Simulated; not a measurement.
# Ce2Os4, r2SCAN: a self-consistent calculation at fixed positions

Program: an electronic-structure code (development build), plane waves with its own PAW datasets. The cell is strained, with displaced atoms. It was generated, and needn't be a real material.

## Input

Lengths are in Å, energies in eV and positions fractional. Keys for the starting density, mixing and convergence are left out.

```yaml
crystal:
  lattice:
    - [-0.031173, 3.797682, 3.842446]
    - [3.773178, 0.023998, 3.787275]
    - [3.806924, 3.776256, -0.009747]
  atoms:
    - { symbol: Ce, position: [0.994395, 0.999546, 0.018493] }
    - { symbol: Ce, position: [0.293066, 0.245071, 0.236392] }
    - { symbol: Os, position: [0.640802, 0.611846, 0.620537] }
    - { symbol: Os, position: [0.143959, 0.632356, 0.597992] }
    - { symbol: Os, position: [0.611189, 0.595046, 0.157891] }
    - { symbol: Os, position: [0.599896, 0.129984, 0.627394] }
kpoints:
  mp_grid: { grid: [4, 4, 4], shift: [0.5, 0.5, 0.5] }
magnetization:
  spin_polarized: false
scf:
  occupations: { method: fermi_dirac }
  lower_state_search: standard
hamiltonian:
  pseudopotentials: { kind: paw }
  xc: r2scan
basis:
  ecutwfc: 500
```

## Result

- Free energy: -58770.7111 eV per cell, -9795.1185 eV per atom (its zero depends on the PAW datasets)
- Energy extrapolated to zero smearing: -58770.5970 eV per cell
- Valence electrons: 88
- k-points at the start of the run: 32
- Spin: not polarised

Electrons near each atom are the smooth valence density's integral over a sphere (radii in Å: Ce 1.40, Os 1.40). The spheres may overlap, only waves up to 11 Å⁻¹ are summed, and the values aren't ionic charges.

| Atom | Electrons |
|---|---|
| Ce 1 | 9.49 |
| Ce 2 | 9.53 |
| Os 3 | 15.04 |
| Os 4 | 15.09 |
| Os 5 | 15.16 |
| Os 6 | 15.11 |

Long-wave Fourier components of the smooth valence density, as the integral over the cell of the density times exp(-iG·r), in electrons:

| h k l | d, Å | Re | Im |
|---|---|---|---|
| 1 0 0 | 4.429 | -14.0 | 7.91 |
| 0 0 1 | 4.396 | -12.6 | 5.65 |
| 1 1 1 | 4.381 | -7.05 | -11.8 |
| 0 1 0 | 4.345 | -11.5 | 7.38 |
| 1 1 0 | 3.819 | 3.48 | 1.97 |
| 0 1 1 | 3.805 | 3.34 | -1.36 |
| 1 0 1 | 3.775 | 1.64 | 0.71 |
| 1 0 -1 | 2.719 | 7.54 | -0.43 |
| 2 1 1 | 2.701 | 6.56 | 3.38 |
| 1 1 2 | 2.681 | 6.92 | 2.02 |
| 1 -1 0 | 2.679 | 6.90 | -4.15 |
| 1 2 1 | 2.673 | 6.79 | -0.42 |
| 0 1 -1 | 2.669 | 7.40 | -4.02 |
| 2 1 0 | 2.318 | 14.2 | 9.84 |

This state isn't known to be the ground state. Spin polarisation was switched off, and a magnetic state may lie much lower.
